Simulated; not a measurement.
# Ru2S4, a composed functional +U: a self-consistent calculation at fixed positions

Program: an electronic-structure code (development build), plane waves with its own PAW datasets. The cell is a known structure type with other elements put in, at an estimated volume. It was generated, and needn't be a real material.

## Input

Lengths are in Å, energies in eV and positions fractional. Keys for the starting density, mixing and convergence are left out.

```yaml
crystal:
  lattice:
    - [0.0, 0.0, 5.44566662]
    - [4.49958601, -2.79124157, 2.72283281]
    - [4.49958601, 2.79124157, -2.72283281]
  atoms:
    - { symbol: Ru, position: [0.25, 0.0, 0.0] }
    - { symbol: Ru, position: [0.75, 0.0, 0.0] }
    - { symbol: S, position: [0.21163, 0.91179, 0.33505] }
    - { symbol: S, position: [0.78837, 0.08821, 0.66495] }
    - { symbol: S, position: [0.28837, 0.33505, 0.91179] }
    - { symbol: S, position: [0.71163, 0.66495, 0.08821] }
kpoints:
  mp_grid: { grid: [5, 4, 4], shift: [0.0, 0.0, 0.0] }
magnetization:
  spin_polarized: false
scf:
  occupations: { method: tetrahedron }
  lower_state_search: "off"
hamiltonian:
  pseudopotentials: { kind: paw }
  xc: { exchange: r2scan, correlation: pbe }
  hubbard: { projectors: atomic, sites: [{ species: Ru, l: d, u_eff: 3.68 }] }
basis:
  ecutwfc: 500
```

## Result

- Free energy: -15398.4572 eV per cell, -2566.4095 eV per atom (its zero depends on the PAW datasets)
- Valence electrons: 56
- k-points at the start of the run: 27
- Spin: not polarised

Electrons near each atom are the smooth valence density's integral over a sphere (radii in Å: Ru 1.40, S 1.32). The spheres may overlap, only waves up to 11 Å⁻¹ are summed, and the values aren't ionic charges.

| Atom | Electrons |
|---|---|
| Ru 1 | 16.14 |
| Ru 2 | 16.14 |
| S 3 | 5.68 |
| S 4 | 5.68 |
| S 5 | 5.68 |
| S 6 | 5.68 |

Eigenvalues of the Hubbard occupation matrices (for one spin):

- Ru 1 4d: 0.78 0.81 0.83 0.84 0.89
- Ru 2 4d: 0.78 0.81 0.83 0.84 0.89

Long-wave Fourier components of the smooth valence density, as its integral over the cell times exp(-iG·r), in electrons:

| h k l | d, Å | Re | Im |
|---|---|---|---|
| 0 0 1 | 4.744 | 28.5 | 0.00 |
| 0 1 0 | 4.744 | 28.5 | 0.00 |
| 0 1 1 | 4.500 | 25.4 | 0.00 |
| 1 0 -2 | 2.946 | -9.64 | 0.00 |
| 1 1 1 | 2.946 | -9.64 | 0.00 |
| 1 2 0 | 2.946 | 9.64 | 0.00 |
| 1 -1 -1 | 2.946 | 9.64 | 0.00 |
| 0 1 -1 | 2.791 | 10.2 | 0.00 |
| 2 1 -1 | 2.723 | -9.12 | 0.00 |
| 0 1 2 | 2.642 | 15.6 | 0.00 |
| 0 2 1 | 2.642 | 15.6 | 0.00 |
| 1 1 -2 | 2.394 | -2.15 | 0.00 |
| 1 2 -1 | 2.394 | 2.15 | 0.00 |
| 1 0 1 | 2.394 | -2.15 | 0.00 |

This state isn't known to be the ground state.
